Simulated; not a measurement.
# Pd2Mg3Nd3, r2SCAN: a self-consistent calculation at fixed positions

Program: an electronic-structure code (development build), plane waves with its own PAW datasets. The cell is a crystal's, with a point defect. It was generated, and needn't be a real material.

## Input

Lengths are in Å, energies in eV and positions fractional. Keys for the starting density, mixing and convergence are left out.

```yaml
crystal:
  lattice:
    - [7.460926, -0.041645, 0.024044]
    - [-3.766529, 6.648359, -0.071455]
    - [0.013214, -0.037716, 4.053205]
  atoms:
    - { symbol: Pd, position: [0.344554, 0.676181, 0.492288] }
    - { symbol: Mg, position: [0.244223, 0.993835, 0.487997] }
    - { symbol: Mg, position: [0.755645, 0.746224, 0.50305] }
    - { symbol: Mg, position: [0.998053, 0.242822, 0.504267] }
    - { symbol: Pd, position: [0.000411, 0.007295, 0.990972] }
    - { symbol: Nd, position: [0.58625, 0.004545, 0.004672] }
    - { symbol: Nd, position: [0.41062, 0.409836, 0.014594] }
    - { symbol: Nd, position: [0.011917, 0.591788, 0.996973] }
kpoints:
  mp_grid: { grid: [3, 3, 5], shift: [0.5, 0.0, 0.5] }
magnetization:
  spin_polarized: false
scf:
  occupations: { method: fermi_dirac, width: 0.0858 }
  lower_state_search: standard
hamiltonian:
  pseudopotentials: { kind: paw }
  xc: r2scan
basis:
  ecutwfc: 500
```

## Result

- Free energy: -41780.8676 eV per cell, -5222.6085 eV per atom (its zero depends on the PAW datasets)
- Energy extrapolated to zero smearing: -41780.4090 eV per cell
- Valence electrons: 108
- k-points at the start of the run: 23
- Spin: not polarised

Electrons near each atom are the smooth valence density's integral over a sphere (radii in Å: Pd 1.40, Mg 1.40, Nd 1.40). The spheres may overlap, only waves up to 11 Å⁻¹ are summed, and the values aren't ionic charges.

| Atom | Electrons |
|---|---|
| Pd 1 | 17.39 |
| Mg 2 | 9.04 |
| Mg 3 | 9.01 |
| Mg 4 | 9.03 |
| Pd 5 | 17.38 |
| Nd 6 | 11.52 |
| Nd 7 | 11.51 |
| Nd 8 | 11.51 |

Long-wave Fourier components of the smooth valence density, as its integral over the cell times exp(-iG·r), in electrons:

| h k l | d, Å | Re | Im |
|---|---|---|---|
| 0 1 0 | 6.626 | 10.4 | 14.1 |
| 1 -1 0 | 6.532 | 9.03 | 14.5 |
| 1 0 0 | 6.471 | 8.80 | -14.6 |
| 0 0 1 | 4.053 | 2.38 | -1.03 |
| 1 -2 0 | 3.820 | 7.98 | 2.69 |
| 1 1 0 | 3.783 | 10.3 | -0.91 |
| 2 -1 0 | 3.730 | 9.73 | -0.18 |
| 0 1 -1 | 3.486 | 5.73 | -13.3 |
| 1 -1 1 | 3.466 | 5.79 | -9.54 |
| 1 0 -1 | 3.440 | 8.27 | 7.53 |
| 0 1 1 | 3.430 | 6.12 | -11.7 |
| 1 0 1 | 3.429 | 5.30 | 11.9 |
| 1 -1 -1 | 3.421 | 5.89 | -10.6 |
| 0 2 0 | 3.313 | 10.9 | -12.1 |

This state isn't known to be the ground state.
